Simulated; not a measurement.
# SRh2Si2, r2SCAN: a self-consistent calculation at fixed positions

Program: an electronic-structure code (development build), plane waves with its own PAW datasets. The cell is a known structure type with other elements put in, at an estimated volume. It was generated, and needn't be a real material.

## Input

Lengths are in Å, energies in eV and positions fractional. Keys for the starting density, mixing and convergence are left out.

```yaml
crystal:
  lattice:
    - [0.0, 3.929407, 0.0]
    - [3.929407, 0.0, 0.0]
    - [1.964704, 1.964704, -4.829246]
  atoms:
    - { symbol: S, position: [0.0, 0.0, 0.0] }
    - { symbol: Rh, position: [0.75, 0.25, 0.5] }
    - { symbol: Rh, position: [0.25, 0.75, 0.5] }
    - { symbol: Si, position: [0.375, 0.375, 0.25] }
    - { symbol: Si, position: [0.625, 0.625, 0.75] }
kpoints:
  mp_grid: { grid: [5, 5, 4], shift: [0.5, 0.5, 0.0] }
magnetization:
  spin_polarized: false
scf:
  occupations: { method: fermi_dirac }
  lower_state_search: "off"
hamiltonian:
  pseudopotentials: { kind: paw }
  xc: r2scan
basis:
  ecutwfc: 500
```

## Result

- Free energy: -15015.3669 eV per cell, -3003.0734 eV per atom (its zero depends on the PAW datasets)
- Energy extrapolated to zero smearing: -15015.3307 eV per cell
- Valence electrons: 48
- k-points at the start of the run: 33
- Spin: not polarised

Electrons near each atom are the smooth valence density's integral over a sphere (radii in Å: S 1.32, Rh 1.40, Si 1.40). The spheres may overlap, only waves up to 11 Å⁻¹ are summed, and the values aren't ionic charges.

| Atom | Electrons |
|---|---|
| S 1 | 5.06 |
| Rh 2 | 16.77 |
| Rh 3 | 16.77 |
| Si 4 | 4.02 |
| Si 5 | 4.02 |

Long-wave Fourier components of the smooth valence density, as its integral over the cell times exp(-iG·r), in electrons:

| h k l | d, Å | Re | Im |
|---|---|---|---|
| 0 0 1 | 4.829 | -23.7 | 0.00 |
| 0 1 0 | 3.640 | 1.03 | 0.00 |
| 0 1 1 | 3.640 | 1.03 | 0.00 |
| 1 0 0 | 3.640 | 1.03 | 0.00 |
| 1 0 1 | 3.640 | 1.03 | 0.00 |
| 1 -1 0 | 2.779 | -16.2 | 0.00 |
| 1 1 1 | 2.779 | -16.2 | 0.00 |
| 0 1 2 | 2.490 | 2.53 | 0.00 |
| 0 1 -1 | 2.490 | 2.53 | 0.00 |
| 1 0 2 | 2.490 | 2.53 | 0.00 |
| 1 0 -1 | 2.490 | 2.53 | 0.00 |
| 0 0 2 | 2.415 | 18.2 | 0.00 |
| 1 -1 1 | 2.408 | 18.8 | 0.00 |
| 1 -1 -1 | 2.408 | 18.8 | 0.00 |

This state isn't known to be the ground state.
